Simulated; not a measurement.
# RuNaPt2, PBE: a self-consistent calculation at fixed positions

Program: an electronic-structure code (development build), plane waves with its own PAW datasets. The cell is a known structure type with other elements put in, at an estimated volume. It was generated, and needn't be a real material.

## Input

Lengths are in Å, energies in eV and positions fractional. Keys for the starting density, mixing and convergence are left out.

```yaml
crystal:
  lattice:
    - [1.644836, 2.848937, 0.0]
    - [-1.644836, 2.848937, 0.0]
    - [0.0, -1.899288, 5.991716]
  atoms:
    - { symbol: Ru, position: [0.5, 0.5, 0.5] }
    - { symbol: Na, position: [0.0, 0.0, 0.0] }
    - { symbol: Pt, position: [0.235, 0.235, 0.705] }
    - { symbol: Pt, position: [0.765, 0.765, 0.295] }
kpoints:
  mp_grid: { grid: [6, 6, 3], shift: [0.0, 0.0, 0.0] }
magnetization:
  spin_polarized: false
scf:
  occupations: { method: cold, width: 0.0977 }
  lower_state_search: "off"
hamiltonian:
  pseudopotentials: { kind: paw }
  xc: pbe
basis:
  ecutwfc: 420
```

## Result

- Free energy: -32404.2026 eV per cell, -8101.0507 eV per atom (its zero depends on the PAW datasets)
- Energy extrapolated to zero smearing: -32404.2019 eV per cell
- Valence electrons: 61
- k-points at the start of the run: 34
- Spin: not polarised

Electrons near each atom are the smooth valence density's integral over a sphere (radii in Å: Ru 1.40, Na 1.40, Pt 1.40). The spheres may overlap, only waves up to 11 Å⁻¹ are summed, and the values aren't ionic charges.

| Atom | Electrons |
|---|---|
| Ru 1 | 16.80 |
| Na 2 | 8.95 |
| Pt 3 | 17.73 |
| Pt 4 | 17.73 |

Long-wave Fourier components of the smooth valence density, as its integral over the cell times exp(-iG·r), in electrons:

| h k l | d, Å | Re | Im |
|---|---|---|---|
| 0 0 1 | 5.992 | -14.5 | 0.00 |
| 0 0 2 | 2.996 | -1.98 | 0.00 |
| 0 1 0 | 2.814 | -0.72 | 0.00 |
| 1 1 -1 | 2.814 | -0.73 | 0.00 |
| 1 0 0 | 2.814 | -0.72 | 0.00 |
| 0 1 -1 | 2.716 | -4.23 | 0.00 |
| 1 1 0 | 2.716 | -4.23 | 0.00 |
| 1 0 -1 | 2.716 | -4.23 | 0.00 |
| 1 1 -2 | 2.406 | 29.3 | 0.00 |
| 0 1 1 | 2.406 | 29.3 | 0.00 |
| 1 0 1 | 2.406 | 29.3 | 0.00 |
| 0 1 -2 | 2.233 | 5.88 | 0.00 |
| 1 1 1 | 2.233 | 5.88 | 0.00 |
| 1 0 -2 | 2.233 | 5.88 | 0.00 |

This state isn't known to be the ground state.
